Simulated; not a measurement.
# LiPt, r2SCAN: a self-consistent calculation at fixed positions

Program: an electronic-structure code (development build), plane waves with its own PAW datasets. The cell is a known structure type with other elements put in, then strained and with its atoms displaced. It was generated, and needn't be a real material.

## Input

Lengths are in Å, energies in eV and positions fractional. Keys for the starting density, mixing and convergence are left out.

```yaml
crystal:
  lattice:
    - [2.903273, -0.041857, 0.040473]
    - [-0.041857, 3.221623, -0.071979]
    - [0.040473, -0.071979, 3.13738]
  atoms:
    - { symbol: Li, position: [0.961343, 0.963983, 0.029918] }
    - { symbol: Pt, position: [0.413831, 0.408901, 0.523673] }
kpoints:
  mp_grid: { grid: [6, 6, 6], shift: [0.0, 0.0, 0.5] }
magnetization:
  spin_polarized: false
scf:
  occupations: { method: fermi_dirac, width: 0.0206 }
  lower_state_search: "off"
hamiltonian:
  pseudopotentials: { kind: paw }
  xc: r2scan
basis:
  ecutwfc: 500
```

## Result

- Free energy: -12742.6641 eV per cell, -6371.3320 eV per atom (its zero depends on the PAW datasets)
- Energy extrapolated to zero smearing: -12742.6636 eV per cell
- Valence electrons: 21
- k-points at the start of the run: 108
- Spin: not polarised

Electrons near each atom are the smooth valence density's integral over a sphere (radii in Å: Li 1.40, Pt 1.40). The spheres may overlap, only waves up to 11 Å⁻¹ are summed, and the values aren't ionic charges.

| Atom | Electrons |
|---|---|
| Li 1 | 3.17 |
| Pt 2 | 16.84 |

Long-wave Fourier components of the smooth valence density, as its integral over the cell times exp(-iG·r), in electrons:

| h k l | d, Å | Re | Im |
|---|---|---|---|
| 0 1 0 | 3.218 | -7.82 | -5.86 |
| 0 0 1 | 3.134 | -9.31 | 1.31 |
| 1 0 0 | 2.902 | -7.22 | -4.99 |
| 0 1 -1 | 2.297 | 7.45 | 5.91 |
| 0 1 1 | 2.197 | 8.34 | 3.12 |
| 1 -1 0 | 2.184 | 8.94 | -0.20 |
| 1 0 1 | 2.157 | 8.25 | 2.86 |
| 1 1 0 | 2.127 | 4.49 | 7.04 |
| 1 0 -1 | 2.102 | 6.75 | 5.07 |
| 1 -1 1 | 1.835 | -3.97 | 0.73 |
| 1 1 -1 | 1.769 | -0.44 | -3.96 |
| 1 1 1 | 1.752 | -1.49 | -3.67 |
| 1 -1 -1 | 1.751 | -3.55 | -0.30 |
| 0 2 0 | 1.609 | 2.82 | 4.23 |

This state isn't known to be the ground state.
